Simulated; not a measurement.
# Yb2Ir4, r2SCAN: a self-consistent calculation at fixed positions

Program: an electronic-structure code (development build), plane waves with its own PAW datasets. The cell is strained, with displaced atoms. It was generated, and needn't be a real material.

## Input

Lengths are in Å, energies in eV and positions fractional. Keys for the starting density, mixing and convergence are left out.

```yaml
crystal:
  lattice:
    - [0.002302, 3.788203, 3.788409]
    - [3.775594, -0.0006, 3.791311]
    - [3.767151, 3.782663, 0.007842]
  atoms:
    - { symbol: Yb, position: [0.94054, 0.074277, 0.013761] }
    - { symbol: Yb, position: [0.277798, 0.250918, 0.220786] }
    - { symbol: Ir, position: [0.728368, 0.542156, 0.615521] }
    - { symbol: Ir, position: [0.179583, 0.571113, 0.695156] }
    - { symbol: Ir, position: [0.658666, 0.639587, 0.140682] }
    - { symbol: Ir, position: [0.613155, 0.033431, 0.68462] }
kpoints:
  mp_grid: { grid: [4, 4, 4], shift: [0.0, 0.0, 0.5] }
magnetization:
  spin_polarized: false
scf:
  occupations: { method: fermi_dirac }
  lower_state_search: standard
hamiltonian:
  pseudopotentials: { kind: paw }
  xc: r2scan
basis:
  ecutwfc: 500
```

## Result

- Free energy: -75408.4881 eV per cell, -12568.0813 eV per atom (its zero depends on the PAW datasets)
- Energy extrapolated to zero smearing: -75408.3305 eV per cell
- Valence electrons: 116
- k-points at the start of the run: 32
- Spin: not polarised

Electrons near each atom are the smooth valence density's integral over a sphere (radii in Å: Yb 1.40, Ir 1.40). The spheres may overlap, only waves up to 11 Å⁻¹ are summed, and the values aren't ionic charges.

| Atom | Electrons |
|---|---|
| Yb 1 | 22.33 |
| Yb 2 | 22.26 |
| Ir 3 | 16.27 |
| Ir 4 | 16.15 |
| Ir 5 | 16.33 |
| Ir 6 | 16.24 |

Long-wave Fourier components of the smooth valence density, as its integral over the cell times exp(-iG·r), in electrons:

| h k l | d, Å | Re | Im |
|---|---|---|---|
| 0 1 0 | 4.370 | -2.68 | -12.1 |
| 1 1 1 | 4.369 | -1.74 | 4.04 |
| 1 0 0 | 4.366 | 1.71 | 8.50 |
| 0 0 1 | 4.357 | 12.0 | 1.96 |
| 1 1 0 | 3.786 | -12.2 | -0.21 |
| 1 0 1 | 3.786 | 1.17 | 3.56 |
| 0 1 1 | 3.770 | 2.79 | -11.4 |
| 2 1 1 | 2.679 | 32.5 | 10.4 |
| 1 2 1 | 2.675 | 30.2 | -24.8 |
| 0 1 -1 | 2.675 | 29.2 | -5.72 |
| 1 -1 0 | 2.674 | 22.7 | 9.58 |
| 1 1 2 | 2.669 | 27.3 | -4.49 |
| 1 0 -1 | 2.668 | 24.8 | -0.33 |
| 2 2 1 | 2.284 | 23.5 | -21.6 |

This state isn't known to be the ground state.
